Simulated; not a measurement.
# Cr2Te2, PBEsol: a self-consistent calculation at fixed positions

Program: an electronic-structure code (development build), plane waves with its own PAW datasets. The cell is a known structure type with other elements put in, at an estimated volume. It was generated, and needn't be a real material.

## Input

Lengths are in Å, energies in eV and positions fractional. Keys for the starting density, mixing and convergence are left out.

```yaml
crystal:
  lattice:
    - [3.19142067, 3.19142067, 0.0]
    - [-3.19142067, 3.19142067, 0.0]
    - [0.0, 0.0, 6.38284134]
  atoms:
    - { symbol: Cr, position: [0.0, 0.0, 0.0], spin: 4.0 }
    - { symbol: Cr, position: [0.5, 0.5, 0.5], spin: 4.0 }
    - { symbol: Te, position: [0.5, 0.0, 0.25] }
    - { symbol: Te, position: [0.0, 0.5, 0.75] }
kpoints:
  mp_grid: { grid: [4, 4, 3], shift: [0.5, 0.5, 0.0] }
magnetization:
  spin_polarized: true
scf:
  occupations: { method: fermi_dirac }
hamiltonian:
  pseudopotentials: { kind: paw }
  xc: pbesol
basis:
  ecutwfc: 420
```

## Result

- Free energy: -20499.9479 eV per cell, -5124.9870 eV per atom (its zero depends on the PAW datasets)
- Energy extrapolated to zero smearing: -20499.8994 eV per cell
- Valence electrons: 60
- k-points at the start of the run: 6
- Spin: collinear
- Total spin moment of the cell: about 8.0 μB

Electrons near each atom are the smooth valence density's integral over a sphere (radii in Å: Cr 1.40, Te 1.40). The spheres may overlap, only waves up to 11 Å⁻¹ are summed, and the values aren't ionic charges. The spin moments are the program's own, from other spheres that don't overlap.

| Atom | Electrons | Spin moment, μB |
|---|---|---|
| Cr 1 | 12.92 | 3.68 |
| Cr 2 | 12.92 | 3.68 |
| Te 3 | 14.18 | -0.15 |
| Te 4 | 14.18 | -0.15 |

Long-wave Fourier components of the smooth valence density, as its integral over the cell times exp(-iG·r), in electrons:

| h k l | d, Å | Re | Im |
|---|---|---|---|
| 0 1 1 | 3.685 | 20.9 | -22.0 |
| 0 1 -1 | 3.685 | 20.9 | 22.0 |
| 1 0 1 | 3.685 | 20.9 | 22.0 |
| 1 0 -1 | 3.685 | 20.9 | -22.0 |
| 0 0 2 | 3.191 | -0.33 | 0.00 |
| 1 1 0 | 3.191 | -0.34 | 0.00 |
| 1 -1 0 | 3.191 | -0.34 | 0.00 |
| 0 2 0 | 2.257 | 29.0 | 0.00 |
| 1 1 2 | 2.257 | 29.0 | 0.00 |
| 1 1 -2 | 2.257 | 29.0 | 0.00 |
| 1 -1 2 | 2.257 | 29.0 | 0.00 |
| 1 -1 -2 | 2.257 | 29.0 | 0.00 |
| 2 0 0 | 2.257 | 29.0 | 0.00 |
| 0 1 3 | 1.925 | 12.8 | 11.2 |

This state isn't known to be the ground state.
